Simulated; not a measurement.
# O6CoReSr2, PBE: a self-consistent calculation at fixed positions

Program: an electronic-structure code (development build), plane waves with its own PAW datasets. The cell matches entry 4031263 of the Crystallography Open Database, at 1.026 times its volume per atom.

## Input

Lengths are in Å, energies in eV and positions fractional. Keys for the starting density, mixing and convergence are left out.

```yaml
crystal:
  lattice:
    - [0.0, 5.611485, 0.0]
    - [5.611485, 0.0, 0.0]
    - [2.805743, 2.805743, -4.01038]
  atoms:
    - { symbol: O, position: [0.2282, 0.2897, 0.0] }
    - { symbol: O, position: [0.2897, 0.7718, 0.0] }
    - { symbol: O, position: [0.7718, 0.7103, 0.0] }
    - { symbol: O, position: [0.7103, 0.2282, 0.0] }
    - { symbol: Co, position: [0.0, 0.0, 0.0] }
    - { symbol: Re, position: [0.5, 0.5, 0.0] }
    - { symbol: Sr, position: [0.75, 0.25, 0.5] }
    - { symbol: Sr, position: [0.25, 0.75, 0.5] }
    - { symbol: O, position: [0.2575, 0.2575, 0.485] }
    - { symbol: O, position: [0.7425, 0.7425, 0.515] }
kpoints:
  mp_grid: { grid: [4, 4, 5], shift: [0.0, 0.0, 0.0] }
magnetization:
  spin_polarized: false
scf:
  occupations: { method: fermi_dirac }
  lower_state_search: "off"
hamiltonian:
  pseudopotentials: { kind: paw }
  xc: pbe
basis:
  ecutwfc: 420
```

## Result

- Free energy: -26492.3603 eV per cell, -2649.2360 eV per atom (its zero depends on the PAW datasets)
- Energy extrapolated to zero smearing: -26492.2387 eV per cell
- Valence electrons: 88
- k-points at the start of the run: 42
- Spin: not polarised

Electrons near each atom are the smooth valence density's integral over a sphere (radii in Å: O 0.95, Co 1.39, Re 1.40, Sr 1.40). The spheres may overlap, only waves up to 11 Å⁻¹ are summed, and the values aren't ionic charges.

| Atom | Electrons |
|---|---|
| O 1 | 5.72 |
| O 2 | 5.72 |
| O 3 | 5.72 |
| O 4 | 5.72 |
| Co 5 | 16.71 |
| Re 6 | 14.58 |
| Sr 7 | 8.02 |
| Sr 8 | 8.02 |
| O 9 | 5.71 |
| O 10 | 5.71 |

Long-wave Fourier components of the smooth valence density, as its integral over the cell times exp(-iG·r), in electrons:

| h k l | d, Å | Re | Im |
|---|---|---|---|
| 1 0 0 | 4.598 | 1.89 | 0.00 |
| 0 1 0 | 4.598 | 1.89 | 0.00 |
| 0 1 1 | 4.598 | 1.89 | 0.00 |
| 1 0 1 | 4.598 | 1.89 | 0.00 |
| 0 0 1 | 4.010 | 22.3 | 0.00 |
| 1 -1 0 | 3.968 | 21.5 | 0.00 |
| 1 1 1 | 3.968 | 21.5 | 0.00 |
| 1 1 0 | 2.821 | 19.0 | 0.00 |
| 1 -1 -1 | 2.821 | 19.0 | 0.00 |
| 1 1 2 | 2.821 | 19.0 | 0.00 |
| 1 -1 1 | 2.821 | 19.0 | 0.00 |
| 0 2 1 | 2.806 | 20.8 | 0.00 |
| 2 0 1 | 2.806 | 20.8 | 0.00 |
| 0 1 -1 | 2.414 | 5.13 | 0.00 |

This state isn't known to be the ground state.
